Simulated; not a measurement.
# Ca4Tb2, r2SCAN: a self-consistent calculation at fixed positions

Program: an electronic-structure code (development build), plane waves with its own PAW datasets. The cell is a known structure type with other elements put in, at an estimated volume. It was generated, and needn't be a real material.

## Input

Lengths are in Å, energies in eV and positions fractional. Keys for the starting density, mixing and convergence are left out.

```yaml
crystal:
  lattice:
    - [0.0, 4.704818, 0.0]
    - [4.704818, 0.0, 0.0]
    - [2.352409, 2.352409, -8.185462]
  atoms:
    - { symbol: Ca, position: [0.5, 0.0, 0.0] }
    - { symbol: Ca, position: [0.0, 0.5, 0.0] }
    - { symbol: Ca, position: [0.32825, 0.32825, 0.3435] }
    - { symbol: Ca, position: [0.67175, 0.67175, 0.6565] }
    - { symbol: Tb, position: [0.13666, 0.13666, 0.72668] }
    - { symbol: Tb, position: [0.86334, 0.86334, 0.27332] }
kpoints:
  mp_grid: { grid: [4, 4, 3], shift: [0.5, 0.5, 0.0] }
magnetization:
  spin_polarized: false
scf:
  occupations: { method: fermi_dirac }
  lower_state_search: standard
hamiltonian:
  pseudopotentials: { kind: paw }
  xc: r2scan
basis:
  ecutwfc: 500
```

## Result

- Free energy: -27185.8754 eV per cell, -4530.9792 eV per atom (its zero depends on the PAW datasets)
- Energy extrapolated to zero smearing: -27185.6358 eV per cell
- Valence electrons: 78
- k-points at the start of the run: 16
- Spin: not polarised

Electrons near each atom are the smooth valence density's integral over a sphere (radii in Å: Ca 1.40, Tb 1.40). The spheres may overlap, only waves up to 11 Å⁻¹ are summed, and the values aren't ionic charges.

| Atom | Electrons |
|---|---|
| Ca 1 | 8.60 |
| Ca 2 | 8.60 |
| Ca 3 | 8.48 |
| Ca 4 | 8.48 |
| Tb 5 | 16.90 |
| Tb 6 | 16.90 |

Long-wave Fourier components of the smooth valence density, as its integral over the cell times exp(-iG·r), in electrons:

| h k l | d, Å | Re | Im |
|---|---|---|---|
| 0 0 1 | 8.185 | 2.99 | 0.00 |
| 0 1 0 | 4.522 | 12.4 | 0.00 |
| 0 1 1 | 4.522 | 12.4 | 0.00 |
| 1 0 0 | 4.522 | 12.4 | 0.00 |
| 1 0 1 | 4.522 | 12.4 | 0.00 |
| 0 0 2 | 4.093 | -18.3 | 0.00 |
| 0 1 2 | 3.563 | -9.23 | 0.00 |
| 0 1 -1 | 3.563 | -9.22 | 0.00 |
| 1 0 2 | 3.563 | -9.23 | 0.00 |
| 1 0 -1 | 3.563 | -9.22 | 0.00 |
| 1 1 1 | 3.327 | 24.7 | 0.00 |
| 1 -1 0 | 3.327 | 24.7 | 0.00 |
| 1 1 0 | 3.082 | -20.8 | 0.00 |
| 1 1 2 | 3.082 | -20.8 | 0.00 |

This state isn't known to be the ground state.
